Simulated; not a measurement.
# K2PdC2, PBE: a self-consistent calculation at fixed positions

Program: an electronic-structure code (development build), plane waves with its own PAW datasets. The cell is a known structure type with other elements put in, then strained and with its atoms displaced. It was generated, and needn't be a real material.

## Input

Lengths are in Å, energies in eV and positions fractional. Keys for the starting density, mixing and convergence are left out.

```yaml
crystal:
  lattice:
    - [2.715883, 4.399056, -0.068875]
    - [-2.67406, 4.374909, -0.148497]
    - [0.075007, -0.118225, 5.117791]
  atoms:
    - { symbol: K, position: [0.306555, 0.356588, 0.259605] }
    - { symbol: K, position: [0.673925, 0.668413, 0.747115] }
    - { symbol: Pd, position: [0.997244, 0.987116, 0.042067] }
    - { symbol: C, position: [0.984605, 0.006723, 0.386062] }
    - { symbol: C, position: [0.001749, 0.021085, 0.610759] }
kpoints:
  mp_grid: { grid: [4, 4, 4], shift: [0.5, 0.0, 0.0] }
magnetization:
  spin_polarized: false
scf:
  occupations: { method: fermi_dirac }
  lower_state_search: "off"
hamiltonian:
  pseudopotentials: { kind: paw }
  xc: pbe
basis:
  ecutwfc: 420
```

## Result

- Free energy: -10548.8794 eV per cell, -2109.7759 eV per atom (its zero depends on the PAW datasets)
- Energy extrapolated to zero smearing: -10548.8794 eV per cell
- Valence electrons: 44
- k-points at the start of the run: 32
- Spin: not polarised

Electrons near each atom are the smooth valence density's integral over a sphere (radii in Å: K 1.40, Pd 1.40, C 1.06). The spheres may overlap, only waves up to 11 Å⁻¹ are summed, and the values aren't ionic charges.

| Atom | Electrons |
|---|---|
| K 1 | 7.85 |
| K 2 | 7.84 |
| Pd 3 | 17.76 |
| C 4 | 4.85 |
| C 5 | 4.49 |

Long-wave Fourier components of the smooth valence density, as its integral over the cell times exp(-iG·r), in electrons:

| h k l | d, Å | Re | Im |
|---|---|---|---|
| 0 0 1 | 5.112 | 9.17 | -4.08 |
| 1 0 0 | 4.612 | 16.1 | 0.21 |
| 0 1 0 | 4.569 | 14.0 | 1.22 |
| 1 1 0 | 4.383 | 14.0 | 1.26 |
| 0 1 -1 | 3.495 | 17.6 | 4.27 |
| 1 0 1 | 3.424 | -1.63 | -3.73 |
| 1 0 -1 | 3.424 | 18.5 | 4.29 |
| 1 1 -1 | 3.409 | -1.80 | 4.74 |
| 0 1 1 | 3.325 | -0.36 | -1.09 |
| 1 1 1 | 3.251 | 18.0 | -2.27 |
| 1 -1 0 | 2.694 | 23.4 | 1.10 |
| 2 1 0 | 2.580 | 22.4 | 1.54 |
| 1 2 0 | 2.558 | 22.1 | 0.47 |
| 0 0 2 | 2.556 | 0.81 | -4.83 |

This state isn't known to be the ground state.
